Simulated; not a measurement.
# Si2Ru2Er, PBE: a self-consistent calculation at fixed positions

Program: an electronic-structure code (development build), plane waves with its own PAW datasets. The cell is strained, with displaced atoms. It was generated, and needn't be a real material.

## Input

Lengths are in Å, energies in eV and positions fractional. Keys for the starting density, mixing and convergence are left out.

```yaml
crystal:
  lattice:
    - [0.00335, 3.971368, -0.118257]
    - [4.078061, 0.00335, 0.088006]
    - [1.933452, 2.13148, -4.912998]
  atoms:
    - { symbol: Si, position: [0.434754, 0.299767, 0.265469] }
    - { symbol: Si, position: [0.532935, 0.643831, 0.76766] }
    - { symbol: Ru, position: [0.706199, 0.168264, 0.513271] }
    - { symbol: Ru, position: [0.21924, 0.727914, 0.529802] }
    - { symbol: Er, position: [0.021394, 0.062055, 0.970302] }
kpoints:
  mp_grid: { grid: [5, 5, 4], shift: [0.5, 0.0, 0.5] }
magnetization:
  spin_polarized: false
scf:
  occupations: { method: fermi_dirac }
  lower_state_search: "off"
hamiltonian:
  pseudopotentials: { kind: paw }
  xc: pbe
basis:
  ecutwfc: 420
```

## Result

- Free energy: -25115.8016 eV per cell, -5023.1603 eV per atom (its zero depends on the PAW datasets)
- Energy extrapolated to zero smearing: -25115.5105 eV per cell
- Valence electrons: 62
- k-points at the start of the run: 50
- Spin: not polarised

Electrons near each atom are the smooth valence density's integral over a sphere (radii in Å: Si 1.40, Ru 1.40, Er 1.40). The spheres may overlap, only waves up to 11 Å⁻¹ are summed, and the values aren't ionic charges.

| Atom | Electrons |
|---|---|
| Si 1 | 4.39 |
| Si 2 | 4.56 |
| Ru 3 | 15.86 |
| Ru 4 | 15.67 |
| Er 5 | 20.19 |

Long-wave Fourier components of the smooth valence density, as its integral over the cell times exp(-iG·r), in electrons:

| h k l | d, Å | Re | Im |
|---|---|---|---|
| 0 0 1 | 4.888 | -7.93 | 6.96 |
| 0 1 0 | 3.821 | 17.8 | -5.27 |
| 1 0 1 | 3.753 | 17.6 | 1.05 |
| 0 1 1 | 3.705 | 7.56 | -4.62 |
| 1 0 0 | 3.602 | 11.9 | -2.71 |
| 1 1 1 | 2.847 | -1.05 | -11.7 |
| 1 -1 0 | 2.837 | -3.32 | 5.12 |
| 0 1 -1 | 2.601 | 10.1 | -7.83 |
| 1 0 2 | 2.594 | 11.5 | 3.06 |
| 1 -1 1 | 2.535 | 26.4 | 2.04 |
| 0 1 2 | 2.493 | 17.8 | -0.03 |
| 1 1 2 | 2.473 | 26.5 | 2.34 |
| 1 0 -1 | 2.448 | 12.0 | -3.92 |
| 1 1 0 | 2.447 | 23.7 | 1.88 |

This state isn't known to be the ground state.
